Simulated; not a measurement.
# Cd2Rh4O8, a composed functional: a self-consistent calculation at fixed positions

Program: an electronic-structure code (development build), plane waves with its own PAW datasets. The cell is strained, with displaced atoms. It was generated, and needn't be a real material.

## Input

Lengths are in Å, energies in eV and positions fractional. Keys for the starting density, mixing and convergence are left out.

```yaml
crystal:
  lattice:
    - [0.096758, 4.393991, 4.398945]
    - [4.492155, -0.012146, 4.507849]
    - [4.445671, 4.456411, 0.034338]
  atoms:
    - { symbol: Cd, position: [0.039081, 0.968613, 0.980735] }
    - { symbol: Cd, position: [0.279211, 0.231174, 0.245718] }
    - { symbol: Rh, position: [0.627135, 0.611536, 0.618718] }
    - { symbol: Rh, position: [0.153149, 0.621881, 0.627398] }
    - { symbol: Rh, position: [0.641556, 0.613377, 0.117819] }
    - { symbol: Rh, position: [0.626802, 0.106662, 0.651495] }
    - { symbol: O, position: [0.380892, 0.378587, 0.382767] }
    - { symbol: O, position: [0.401982, 0.8809, 0.867875] }
    - { symbol: O, position: [0.384126, 0.390896, 0.853445] }
    - { symbol: O, position: [0.855482, 0.428092, 0.839069] }
    - { symbol: O, position: [0.813374, 0.43373, 0.373454] }
    - { symbol: O, position: [0.842515, 0.901648, 0.821694] }
    - { symbol: O, position: [0.415839, 0.844044, 0.382082] }
    - { symbol: O, position: [0.862516, 0.815126, 0.449811] }
kpoints:
  mp_grid: { grid: [4, 4, 4], shift: [0.0, 0.0, 0.0] }
magnetization:
  spin_polarized: false
scf:
  occupations: { method: fermi_dirac }
  lower_state_search: "off"
hamiltonian:
  pseudopotentials: { kind: paw }
  xc: { exchange: r2scan, correlation: pbesol }
basis:
  ecutwfc: 500
```

## Result

- Free energy: -46796.1648 eV per cell, -3342.5832 eV per atom (its zero depends on the PAW datasets)
- Energy extrapolated to zero smearing: -46796.1574 eV per cell
- Valence electrons: 156
- k-points at the start of the run: 36
- Spin: not polarised

Electrons near each atom are the smooth valence density's integral over a sphere (radii in Å: Cd 1.40, Rh 1.40, O 0.95). The spheres may overlap, only waves up to 11 Å⁻¹ are summed, and the values aren't ionic charges.

| Atom | Electrons |
|---|---|
| Cd 1 | 19.02 |
| Cd 2 | 19.09 |
| Rh 3 | 16.85 |
| Rh 4 | 16.26 |
| Rh 5 | 16.33 |
| Rh 6 | 16.80 |
| O 7 | 5.68 |
| O 8 | 5.82 |
| O 9 | 5.76 |
| O 10 | 5.67 |
| O 11 | 5.77 |
| O 12 | 5.87 |
| O 13 | 5.75 |
| O 14 | 5.67 |

Long-wave Fourier components of the smooth valence density, as its integral over the cell times exp(-iG·r), in electrons:

| h k l | d, Å | Re | Im |
|---|---|---|---|
| 0 1 0 | 5.178 | -6.42 | 10.4 |
| 1 1 1 | 5.160 | -7.35 | -0.69 |
| 0 0 1 | 5.106 | -5.49 | 11.7 |
| 1 0 0 | 5.011 | -12.3 | 3.44 |
| 1 1 0 | 4.434 | -2.56 | -0.28 |
| 1 0 1 | 4.431 | -1.31 | 0.06 |
| 0 1 1 | 4.419 | 1.41 | 2.40 |
| 1 2 1 | 3.182 | 27.1 | 0.66 |
| 0 1 -1 | 3.161 | 29.6 | -5.39 |
| 1 1 2 | 3.147 | 28.5 | -4.96 |
| 1 -1 0 | 3.110 | 27.2 | -11.6 |
| 2 1 1 | 3.108 | 28.6 | -7.72 |
| 1 0 -1 | 3.080 | 27.2 | -7.44 |
| 1 2 0 | 2.707 | 22.3 | 29.7 |

This state isn't known to be the ground state.
